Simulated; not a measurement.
# Ge3Ca2Be4, a composed functional: a self-consistent calculation at fixed positions

Program: an electronic-structure code (development build), plane waves with its own PAW datasets. The cell is a crystal's, with a point defect. It was generated, and needn't be a real material.

## Input

Lengths are in Å, energies in eV and positions fractional. Keys for the starting density, mixing and convergence are left out.

```yaml
crystal:
  lattice:
    - [4.150453, 0.039397, 0.084044]
    - [0.039397, 3.979984, -0.076994]
    - [0.207391, -0.189994, 10.260973]
  atoms:
    - { symbol: Ge, position: [0.232063, 0.242444, 0.372753] }
    - { symbol: Ca, position: [0.226978, 0.291996, 0.752004] }
    - { symbol: Ca, position: [0.780652, 0.75418, 0.245116] }
    - { symbol: Be, position: [0.225728, 0.226555, 0.100175] }
    - { symbol: Be, position: [0.708509, 0.79205, 0.895943] }
    - { symbol: Ge, position: [0.753583, 0.2749, 0.008795] }
    - { symbol: Ge, position: [0.216257, 0.76238, 0.001756] }
    - { symbol: Be, position: [0.734965, 0.217628, 0.502416] }
    - { symbol: Be, position: [0.272261, 0.747666, 0.498778] }
kpoints:
  mp_grid: { grid: [4, 5, 2], shift: [0.0, 0.5, 0.0] }
magnetization:
  spin_polarized: false
scf:
  occupations: { method: fermi_dirac, width: 0.0542 }
  lower_state_search: "off"
hamiltonian:
  pseudopotentials: { kind: paw }
  xc: { exchange: { rpbe: 0.32, slater: 0.68 }, correlation: pbe }
basis:
  ecutwfc: 420
```

## Result

- Free energy: -16553.7864 eV per cell, -1839.3096 eV per atom (its zero depends on the PAW datasets)
- Energy extrapolated to zero smearing: -16553.7624 eV per cell
- Valence electrons: 70
- k-points at the start of the run: 22
- Spin: not polarised

Electrons near each atom are the smooth valence density's integral over a sphere (radii in Å: Ge 1.40, Ca 1.40, Be 1.31). The spheres may overlap, only waves up to 11 Å⁻¹ are summed, and the values aren't ionic charges.

| Atom | Electrons |
|---|---|
| Ge 1 | 13.00 |
| Ca 2 | 8.38 |
| Ca 3 | 8.50 |
| Be 4 | 2.19 |
| Be 5 | 1.94 |
| Ge 6 | 13.17 |
| Ge 7 | 13.21 |
| Be 8 | 1.43 |
| Be 9 | 1.52 |

Long-wave Fourier components of the smooth valence density, as its integral over the cell times exp(-iG·r), in electrons:

| h k l | d, Å | Re | Im |
|---|---|---|---|
| 0 0 1 | 10.249 | 17.2 | -10.5 |
| 0 0 2 | 5.125 | 11.4 | 10.2 |
| 1 0 0 | 4.147 | 5.92 | -11.0 |
| 0 1 0 | 3.977 | -1.32 | -10.7 |
| 1 0 1 | 3.901 | 6.60 | 6.40 |
| 1 0 -1 | 3.791 | -2.74 | 9.35 |
| 0 1 -1 | 3.757 | -4.67 | 9.79 |
| 0 1 1 | 3.661 | 2.45 | 5.51 |
| 0 0 3 | 3.416 | 25.5 | -9.12 |
| 1 0 2 | 3.290 | 10.4 | 1.12 |
| 0 1 -2 | 3.202 | -7.67 | -0.46 |
| 1 0 -2 | 3.161 | -10.0 | -0.35 |
| 0 1 2 | 3.085 | 9.10 | 0.79 |
| 1 1 0 | 2.901 | -1.42 | -0.22 |

This state isn't known to be the ground state.
